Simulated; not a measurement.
# Mg4In4As2Li2Be2, PBE: a self-consistent calculation at fixed positions

Program: an electronic-structure code (development build), plane waves with its own PAW datasets. The cell is a stack of two films. It was generated, and needn't be a real material.

## Input

Lengths are in Å, energies in eV and positions fractional. Keys for the starting density, mixing and convergence are left out.

```yaml
crystal:
  lattice:
    - [6.272419, 0.021848, 0.008018]
    - [0.014483, 4.196354, -0.002405]
    - [0.014133, -0.006394, 11.214943]
  atoms:
    - { symbol: Mg, position: [0.717067, 0.550472, 0.228564] }
    - { symbol: Mg, position: [0.263682, 0.614469, 0.572874] }
    - { symbol: Mg, position: [0.469319, 0.1304, 0.093766] }
    - { symbol: Mg, position: [0.986267, 0.036166, 0.380766] }
    - { symbol: In, position: [0.252452, 0.671049, 0.249702] }
    - { symbol: In, position: [0.779777, 0.660304, 0.558508] }
    - { symbol: In, position: [0.039277, 0.076704, 0.066375] }
    - { symbol: In, position: [0.494589, 0.057576, 0.401401] }
    - { symbol: As, position: [0.02868, 0.852341, 0.759397] }
    - { symbol: As, position: [0.497623, 0.389795, 0.878269] }
    - { symbol: Li, position: [0.633691, 0.937788, 0.718514] }
    - { symbol: Li, position: [0.898497, 0.459586, 0.910438] }
    - { symbol: Be, position: [0.208625, 0.9379, 0.925279] }
    - { symbol: Be, position: [0.27815, 0.383817, 0.755384] }
kpoints:
  mp_grid: { grid: [3, 4, 2], shift: [0.5, 0.0, 0.0] }
magnetization:
  spin_polarized: false
scf:
  occupations: { method: cold, width: 0.0137 }
  lower_state_search: "off"
hamiltonian:
  pseudopotentials: { kind: paw }
  xc: pbe
basis:
  ecutwfc: 420
```

## Result

- Free energy: -40390.8216 eV per cell, -2885.0587 eV per atom (its zero depends on the PAW datasets)
- Energy extrapolated to zero smearing: -40390.8215 eV per cell
- Valence electrons: 132
- k-points at the start of the run: 14
- Spin: not polarised

Electrons near each atom are the smooth valence density's integral over a sphere (radii in Å: Mg 1.40, In 1.40, As 1.40, Li 1.40, Be 1.31). The spheres may overlap, only waves up to 11 Å⁻¹ are summed, and the values aren't ionic charges.

| Atom | Electrons |
|---|---|
| Mg 1 | 8.85 |
| Mg 2 | 8.94 |
| Mg 3 | 8.97 |
| Mg 4 | 8.90 |
| In 5 | 11.55 |
| In 6 | 11.50 |
| In 7 | 11.70 |
| In 8 | 11.49 |
| As 9 | 14.14 |
| As 10 | 14.21 |
| Li 11 | 2.82 |
| Li 12 | 2.81 |
| Be 13 | 2.18 |
| Be 14 | 2.09 |

Long-wave Fourier components of the smooth valence density, as its integral over the cell times exp(-iG·r), in electrons:

| h k l | d, Å | Re | Im |
|---|---|---|---|
| 0 0 1 | 11.215 | -1.80 | -5.84 |
| 1 0 0 | 6.272 | -0.66 | -6.56 |
| 0 0 2 | 5.607 | -5.42 | 3.55 |
| 1 0 1 | 5.480 | -5.13 | 0.67 |
| 1 0 -1 | 5.468 | -0.87 | -12.0 |
| 0 1 0 | 4.196 | 5.42 | 10.7 |
| 1 0 2 | 4.186 | -7.28 | -5.65 |
| 1 0 -2 | 4.175 | -5.62 | 12.5 |
| 0 1 -1 | 3.932 | 7.47 | -13.6 |
| 0 1 1 | 3.929 | -6.02 | -29.4 |
| 0 0 3 | 3.738 | -8.57 | -1.36 |
| 1 1 0 | 3.499 | 17.5 | 13.1 |
| 1 -1 0 | 3.477 | 13.3 | -23.4 |
| 0 1 -2 | 3.362 | -6.50 | -20.5 |

This state isn't known to be the ground state.
